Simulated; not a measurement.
# Au4S8Na4, a composed functional: a self-consistent calculation at fixed positions

Program: an electronic-structure code (development build), plane waves with its own PAW datasets. The cell is a known structure type with other elements put in, then strained and with its atoms displaced. It was generated, and needn't be a real material.

## Input

Lengths are in Å, energies in eV and positions fractional. Keys for the starting density, mixing and convergence are left out.

```yaml
crystal:
  lattice:
    - [6.844484, -0.062244, -0.009309]
    - [-0.074557, 8.213655, -0.036532]
    - [-1.73798, -0.012577, 6.340928]
  atoms:
    - { symbol: Au, position: [0.227468, 0.616024, 0.985491] }
    - { symbol: Au, position: [0.79296, 0.134352, 0.511954] }
    - { symbol: Au, position: [0.761445, 0.363385, 0.991589] }
    - { symbol: Au, position: [0.206335, 0.855697, 0.511946] }
    - { symbol: S, position: [0.40344, 0.843656, 0.24725] }
    - { symbol: S, position: [0.597532, 0.327637, 0.260535] }
    - { symbol: S, position: [0.587958, 0.165616, 0.73755] }
    - { symbol: S, position: [0.419325, 0.66825, 0.752391] }
    - { symbol: Na, position: [0.274077, 0.366643, 0.505604] }
    - { symbol: Na, position: [0.734261, 0.879039, 0.015677] }
    - { symbol: Na, position: [0.701526, 0.636203, 0.518587] }
    - { symbol: Na, position: [0.290823, 0.131849, 0.005358] }
    - { symbol: S, position: [0.975979, 0.574064, 0.230339] }
    - { symbol: S, position: [0.010774, 0.073019, 0.285551] }
    - { symbol: S, position: [0.02144, 0.424134, 0.791604] }
    - { symbol: S, position: [0.983829, 0.923354, 0.726969] }
kpoints:
  mp_grid: { grid: [3, 3, 3], shift: [0.0, 0.0, 0.5] }
magnetization:
  spin_polarized: false
scf:
  occupations: { method: cold, width: 0.017 }
  lower_state_search: "off"
hamiltonian:
  pseudopotentials: { kind: paw }
  xc: { exchange: r2scan, correlation: pbe }
basis:
  ecutwfc: 500
```

## Result

- Free energy: -65857.0597 eV per cell, -4116.0662 eV per atom (its zero depends on the PAW datasets)
- Energy extrapolated to zero smearing: -65857.0597 eV per cell
- Valence electrons: 160
- k-points at the start of the run: 14
- Spin: not polarised

Electrons near each atom are the smooth valence density's integral over a sphere (radii in Å: Au 1.40, S 1.32, Na 1.40). The spheres may overlap, only waves up to 11 Å⁻¹ are summed, and the values aren't ionic charges.

| Atom | Electrons |
|---|---|
| Au 1 | 17.92 |
| Au 2 | 17.94 |
| Au 3 | 17.87 |
| Au 4 | 17.83 |
| S 5 | 5.27 |
| S 6 | 5.37 |
| S 7 | 5.44 |
| S 8 | 5.42 |
| Na 9 | 8.21 |
| Na 10 | 8.23 |
| Na 11 | 8.20 |
| Na 12 | 8.22 |
| S 13 | 5.19 |
| S 14 | 5.29 |
| S 15 | 5.41 |
| S 16 | 5.33 |

Long-wave Fourier components of the smooth valence density, as its integral over the cell times exp(-iG·r), in electrons:

| h k l | d, Å | Re | Im |
|---|---|---|---|
| 0 1 0 | 8.212 | -0.88 | -1.36 |
| 1 0 0 | 6.598 | 9.22 | 0.56 |
| 0 0 1 | 6.338 | -0.47 | 4.97 |
| 1 0 -1 | 5.333 | -4.78 | -0.17 |
| 1 -1 0 | 5.194 | -27.9 | 1.63 |
| 1 1 0 | 5.094 | 33.9 | 3.55 |
| 0 1 -1 | 5.040 | -23.0 | -0.16 |
| 0 1 1 | 4.996 | -24.4 | -3.78 |
| 1 -1 -1 | 4.490 | -7.05 | 0.90 |
| 1 1 -1 | 4.455 | -9.25 | -1.20 |
| 0 2 0 | 4.106 | -6.07 | -0.04 |
| 1 0 1 | 4.063 | -2.74 | 0.49 |
| 1 -1 1 | 3.668 | -17.2 | -2.28 |
| 1 1 1 | 3.616 | -17.8 | 5.28 |

This state isn't known to be the ground state.
